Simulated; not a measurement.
# Cd4Ta2Se8K2, a composed functional: a self-consistent calculation at fixed positions

Program: an electronic-structure code (development build), plane waves with its own PAW datasets. The cell is a slab in vacuum. It was generated, and needn't be a real material.

## Input

Lengths are in Å, energies in eV and positions fractional. Keys for the starting density, mixing and convergence are left out.

```yaml
crystal:
  lattice:
    - [5.781404, 0.0, 0.0]
    - [0.25678, -8.109314, 0.0]
    - [0.0, 0.0, 20.029543]
  atoms:
    - { symbol: Cd, position: [0.158525, 0.798118, 0.351293] }
    - { symbol: Cd, position: [0.148986, 0.275152, 0.138818] }
    - { symbol: Ta, position: [0.688644, 0.801537, 0.353483] }
    - { symbol: Ta, position: [0.652572, 0.29329, 0.136397] }
    - { symbol: Se, position: [0.904991, 0.830936, 0.449707] }
    - { symbol: Se, position: [0.846482, 0.282969, 0.041187] }
    - { symbol: K, position: [0.863687, 0.749967, 0.06038] }
    - { symbol: K, position: [0.886585, 0.317773, 0.416788] }
    - { symbol: Se, position: [0.911263, 0.768656, 0.254034] }
    - { symbol: Se, position: [0.876152, 0.285885, 0.249906] }
    - { symbol: Cd, position: [0.62632, 0.032011, 0.244017] }
    - { symbol: Cd, position: [0.640056, 0.528991, 0.241639] }
    - { symbol: Se, position: [0.386169, 0.065847, 0.346542] }
    - { symbol: Se, position: [0.459902, 0.025027, 0.135607] }
    - { symbol: Se, position: [0.392092, 0.562985, 0.349179] }
    - { symbol: Se, position: [0.398371, 0.534907, 0.130225] }
kpoints:
  mp_grid: { grid: [3, 3, 1], shift: [0.5, 0.5, 0.0] }
magnetization:
  spin_polarized: false
scf:
  occupations: { method: methfessel_paxton, width: 0.0286 }
  lower_state_search: "off"
hamiltonian:
  pseudopotentials: { kind: paw }
  xc: { exchange: r2scan, correlation: pbe }
basis:
  ecutwfc: 500
```

## Result

- Free energy: -99867.5359 eV per cell, -6241.7210 eV per atom (its zero depends on the PAW datasets)
- Energy extrapolated to zero smearing: -99867.5349 eV per cell
- Valence electrons: 252
- k-points at the start of the run: 5
- Spin: not polarised

Electrons near each atom are the smooth valence density's integral over a sphere (radii in Å: Cd 1.40, Ta 1.40, Se 1.40, K 1.40). The spheres may overlap, only waves up to 11 Å⁻¹ are summed, and the values aren't ionic charges.

| Atom | Electrons |
|---|---|
| Cd 1 | 19.23 |
| Cd 2 | 18.85 |
| Ta 3 | 11.42 |
| Ta 4 | 11.65 |
| Se 5 | 15.27 |
| Se 6 | 15.36 |
| K 7 | 7.79 |
| K 8 | 7.79 |
| Se 9 | 15.41 |
| Se 10 | 15.31 |
| Cd 11 | 19.06 |
| Cd 12 | 19.00 |
| Se 13 | 15.15 |
| Se 14 | 15.29 |
| Se 15 | 15.31 |
| Se 16 | 15.24 |

Long-wave Fourier components of the smooth valence density, as its integral over the cell times exp(-iG·r), in electrons:

| h k l | d, Å | Re | Im |
|---|---|---|---|
| 0 0 1 | 20.029 | 6.74 | -188 |
| 0 0 2 | 10.015 | -60.2 | -2.19 |
| 0 1 0 | 8.109 | 2.63 | -1.19 |
| 0 1 1 | 7.517 | -16.5 | -50.6 |
| 0 1 -1 | 7.517 | -17.4 | -47.6 |
| 0 0 3 | 6.676 | 8.43 | -22.3 |
| 0 1 2 | 6.302 | -56.9 | 14.5 |
| 0 1 -2 | 6.302 | 57.3 | -20.4 |
| 1 0 0 | 5.779 | -8.46 | 32.7 |
| 1 0 1 | 5.552 | 11.0 | 27.0 |
| 1 0 -1 | 5.552 | -30.7 | -12.1 |
| 0 1 3 | 5.154 | 2.95 | 32.4 |
| 0 1 -3 | 5.154 | 9.67 | 33.3 |
| 0 0 4 | 5.007 | -27.6 | -13.0 |

This state isn't known to be the ground state.
